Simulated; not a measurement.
# GdN, PBE: a self-consistent calculation at fixed positions

Program: an electronic-structure code (development build), plane waves with its own PAW datasets. The cell is a known structure type with other elements put in, at an estimated volume. It was generated, and needn't be a real material.

## Input

Lengths are in Å, energies in eV and positions fractional. Keys for the starting density, mixing and convergence are left out.

```yaml
crystal:
  lattice:
    - [0.0, 2.542804, 2.542804]
    - [2.542804, 0.0, 2.542804]
    - [2.542804, 2.542804, 0.0]
  atoms:
    - { symbol: Gd, position: [0.0, 0.0, 0.0] }
    - { symbol: "N", position: [0.5, 0.5, 0.5] }
kpoints:
  mp_grid: { grid: [6, 6, 6], shift: [0.0, 0.0, 0.0] }
magnetization:
  spin_polarized: false
scf:
  occupations: { method: fermi_dirac, width: 0.0839 }
  lower_state_search: "off"
hamiltonian:
  pseudopotentials: { kind: paw }
  xc: pbe
basis:
  ecutwfc: 420
```

## Result

- Free energy: -9711.8040 eV per cell, -4855.9020 eV per atom (its zero depends on the PAW datasets)
- Energy extrapolated to zero smearing: -9711.5014 eV per cell
- Valence electrons: 23
- k-points at the start of the run: 16
- Spin: not polarised

Electrons near each atom are the smooth valence density's integral over a sphere (radii in Å: Gd 1.40, N 1.02). The spheres may overlap, only waves up to 11 Å⁻¹ are summed, and the values aren't ionic charges.

| Atom | Electrons |
|---|---|
| Gd 1 | 15.85 |
| N 2 | 4.70 |

Long-wave Fourier components of the smooth valence density, as its integral over the cell times exp(-iG·r), in electrons:

| h k l | d, Å | Re | Im |
|---|---|---|---|
| 0 0 1 | 2.936 | 6.91 | 0.00 |
| 0 1 0 | 2.936 | 6.91 | 0.00 |
| 1 0 0 | 2.936 | 6.91 | 0.00 |
| 1 1 1 | 2.936 | 6.91 | 0.00 |
| 0 1 1 | 2.543 | 11.9 | 0.00 |
| 1 0 1 | 2.543 | 11.9 | 0.00 |
| 1 1 0 | 2.543 | 11.9 | 0.00 |
| 0 1 -1 | 1.798 | 7.03 | 0.00 |
| 1 0 -1 | 1.798 | 7.03 | 0.00 |
| 1 1 2 | 1.798 | 7.03 | 0.00 |
| 1 -1 0 | 1.798 | 7.03 | 0.00 |
| 1 2 1 | 1.798 | 7.03 | 0.00 |
| 2 1 1 | 1.798 | 7.03 | 0.00 |
| 0 1 2 | 1.533 | 2.83 | 0.00 |

This state isn't known to be the ground state.
